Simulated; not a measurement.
# LuFe2O4, PBE with spin-orbit coupling: a self-consistent calculation at fixed positions

Program: an electronic-structure code (development build), plane waves with its own PAW datasets. The cell is strained, with displaced atoms. It was generated, and needn't be a real material.

## Input

Lengths are in Å, energies in eV and positions fractional. Keys for the starting density, mixing and convergence are left out.

```yaml
crystal:
  lattice:
    - [3.446518, 0.000887, 0.00071]
    - [-1.722491, 2.984554, -0.001938]
    - [0.001227, -1.99447, 8.443904]
  atoms:
    - { symbol: Lu, position: [0.042121, 0.001547, 0.006175] }
    - { symbol: Fe, position: [0.222583, 0.414399, 0.658852], spin: 4, spin_axis: [0.24864, -0.9549, 0.1623] }
    - { symbol: Fe, position: [0.792037, 0.499812, 0.330498], spin: 4, spin_axis: [0.24864, -0.9549, 0.1623] }
    - { symbol: O, position: [0.127823, 0.246998, 0.398238] }
    - { symbol: O, position: [0.851985, 0.721726, 0.620948] }
    - { symbol: O, position: [0.355507, 0.62263, 0.892043] }
    - { symbol: O, position: [0.692504, 0.429459, 0.115248] }
kpoints:
  mp_grid: { grid: [6, 6, 2], shift: [0.0, 0.0, 0.5] }
magnetization:
  noncollinear: true
  spin_orbit: true
scf:
  occupations: { method: fermi_dirac }
hamiltonian:
  pseudopotentials: { kind: paw_fr }
  xc: pbe
basis:
  ecutwfc: 420
```

## Result

- Free energy: -25983.6846 eV per cell, -3711.9549 eV per atom (its zero depends on the PAW datasets)
- Energy extrapolated to zero smearing: -25983.6234 eV per cell
- Valence electrons: 81
- k-points at the start of the run: 72
- Spin: spinor wavefunctions
- Total spin moment of the cell: about (0.0, 0.0, -0.2) μB

Electrons near each atom are the smooth valence density's integral over a sphere (radii in Å: Lu 1.40, Fe 1.40, O 0.95). The spheres may overlap, only waves up to 11 Å⁻¹ are summed, and the values aren't ionic charges. The spin moments are the program's own, under a smooth weight round each atom that overlaps its neighbours', so an atom can show some of a neighbour's spin and they needn't add up to the total.

| Atom | Electrons | Spin moment (x, y, z), μB |
|---|---|---|
| Lu 1 | 23.28 | 0.00, 0.00, 0.01 |
| Fe 2 | 15.62 | -0.47, 0.10, -3.62 |
| Fe 3 | 15.74 | 0.44, -0.12, 3.47 |
| O 4 | 5.64 | 0.06, -0.02, 0.50 |
| O 5 | 5.66 | -0.09, 0.02, -0.66 |
| O 6 | 5.78 | -0.03, 0.01, -0.23 |
| O 7 | 5.84 | 0.04, -0.01, 0.35 |

Long-wave Fourier components of the smooth valence density, as its integral over the cell times exp(-iG·r), in electrons:

| h k l | d, Å | Re | Im |
|---|---|---|---|
| 0 0 1 | 8.443 | 7.93 | -1.09 |
| 0 0 2 | 4.221 | 11.3 | -2.63 |
| 1 0 0 | 2.965 | 22.7 | -3.62 |
| 0 1 -1 | 2.965 | 26.8 | 3.18 |
| 1 -1 0 | 2.963 | 23.1 | -4.90 |
| 1 0 -1 | 2.906 | -12.8 | -1.08 |
| 1 -1 1 | 2.905 | -9.71 | 0.70 |
| 0 1 0 | 2.905 | -11.6 | -4.68 |
| 0 0 3 | 2.814 | 38.1 | -0.22 |
| 0 1 -2 | 2.701 | 25.9 | 1.83 |
| 1 0 1 | 2.700 | 24.1 | -5.33 |
| 1 -1 -1 | 2.699 | 28.8 | -9.52 |
| 1 0 -2 | 2.572 | 18.1 | -4.81 |
| 1 -1 2 | 2.572 | 19.2 | -8.44 |

This state isn't known to be the ground state.
